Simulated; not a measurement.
# S8Dy4Cu4, PBE: a self-consistent calculation at fixed positions

Program: an electronic-structure code (development build), plane waves with its own PAW datasets. The cell is a slab in vacuum. It was generated, and needn't be a real material.

## Input

Lengths are in Å, energies in eV and positions fractional. Keys for the starting density, mixing and convergence are left out.

```yaml
crystal:
  lattice:
    - [3.956722, 0.0, 0.0]
    - [0.2073, -13.350324, 0.0]
    - [0.0, 0.0, 22.61438592]
  atoms:
    - { symbol: S, position: [0.212076, 0.296706, 0.47810137] }
    - { symbol: S, position: [0.759356, 0.213669, 0.62404792] }
    - { symbol: S, position: [0.227211, 0.801302, 0.47518474] }
    - { symbol: S, position: [0.745563, 0.702673, 0.62329708] }
    - { symbol: S, position: [0.205665, 0.455964, 0.62140698] }
    - { symbol: S, position: [0.751202, 0.055023, 0.483873] }
    - { symbol: S, position: [0.21783, 0.963193, 0.62413306] }
    - { symbol: S, position: [0.788649, 0.533783, 0.47879383] }
    - { symbol: Dy, position: [0.300812, 0.136025, 0.55325016] }
    - { symbol: Dy, position: [0.660767, 0.352751, 0.40402696] }
    - { symbol: Dy, position: [0.263539, 0.611986, 0.41317497] }
    - { symbol: Dy, position: [0.73468, 0.865489, 0.56491586] }
    - { symbol: Cu, position: [0.23341, 0.414872, 0.52926845] }
    - { symbol: Cu, position: [0.692436, 0.04853, 0.37586694] }
    - { symbol: Cu, position: [0.226621, 0.94882, 0.4526131] }
    - { symbol: Cu, position: [0.795777, 0.556309, 0.5805677] }
kpoints:
  mp_grid: { grid: [5, 2, 1], shift: [0.5, 0.0, 0.0] }
magnetization:
  spin_polarized: false
scf:
  occupations: { method: fermi_dirac }
  lower_state_search: "off"
hamiltonian:
  pseudopotentials: { kind: paw }
  xc: pbe
efield:
  axis: 3
  dipole_correction: true
basis:
  ecutwfc: 420
```

## Result

- Free energy: -76132.1898 eV per cell, -4758.2619 eV per atom (its zero depends on the PAW datasets)
- Energy extrapolated to zero smearing: -76130.5674 eV per cell
- Valence electrons: 204
- k-points at the start of the run: 6
- Spin: not polarised

Electrons near each atom are the smooth valence density's integral over a sphere (radii in Å: S 1.32, Dy 1.40, Cu 1.40). The spheres may overlap, only waves up to 11 Å⁻¹ are summed, and the values aren't ionic charges.

| Atom | Electrons |
|---|---|
| S 1 | 5.72 |
| S 2 | 5.06 |
| S 3 | 5.47 |
| S 4 | 5.21 |
| S 5 | 5.17 |
| S 6 | 5.36 |
| S 7 | 5.21 |
| S 8 | 5.40 |
| Dy 9 | 17.88 |
| Dy 10 | 17.88 |
| Dy 11 | 17.89 |
| Dy 12 | 17.84 |
| Cu 13 | 18.99 |
| Cu 14 | 18.02 |
| Cu 15 | 18.62 |
| Cu 16 | 18.58 |

Long-wave Fourier components of the smooth valence density, as the integral over the cell of the density times exp(-iG·r), in electrons:

| h k l | d, Å | Re | Im |
|---|---|---|---|
| 0 0 1 | 22.614 | -177 | 0.30 |
| 0 1 0 | 13.350 | 0.88 | -6.98 |
| 0 1 1 | 11.496 | -6.28 | -0.25 |
| 0 1 -1 | 11.496 | 6.66 | 11.4 |
| 0 0 2 | 11.307 | 109 | -1.30 |
| 0 1 2 | 8.628 | 6.45 | 5.33 |
| 0 1 -2 | 8.628 | -10.4 | -10.5 |
| 0 0 3 | 7.538 | -30.8 | 4.15 |
| 0 2 0 | 6.675 | 44.8 | 4.58 |
| 0 1 3 | 6.564 | -2.34 | -4.62 |
| 0 1 -3 | 6.564 | 5.60 | 6.18 |
| 0 2 1 | 6.402 | -40.1 | -13.9 |
| 0 2 -1 | 6.402 | -37.1 | -0.69 |
| 0 2 2 | 5.748 | 23.9 | 22.4 |

This state isn't known to be the ground state. Spin polarisation was switched off, and a magnetic state may lie much lower.
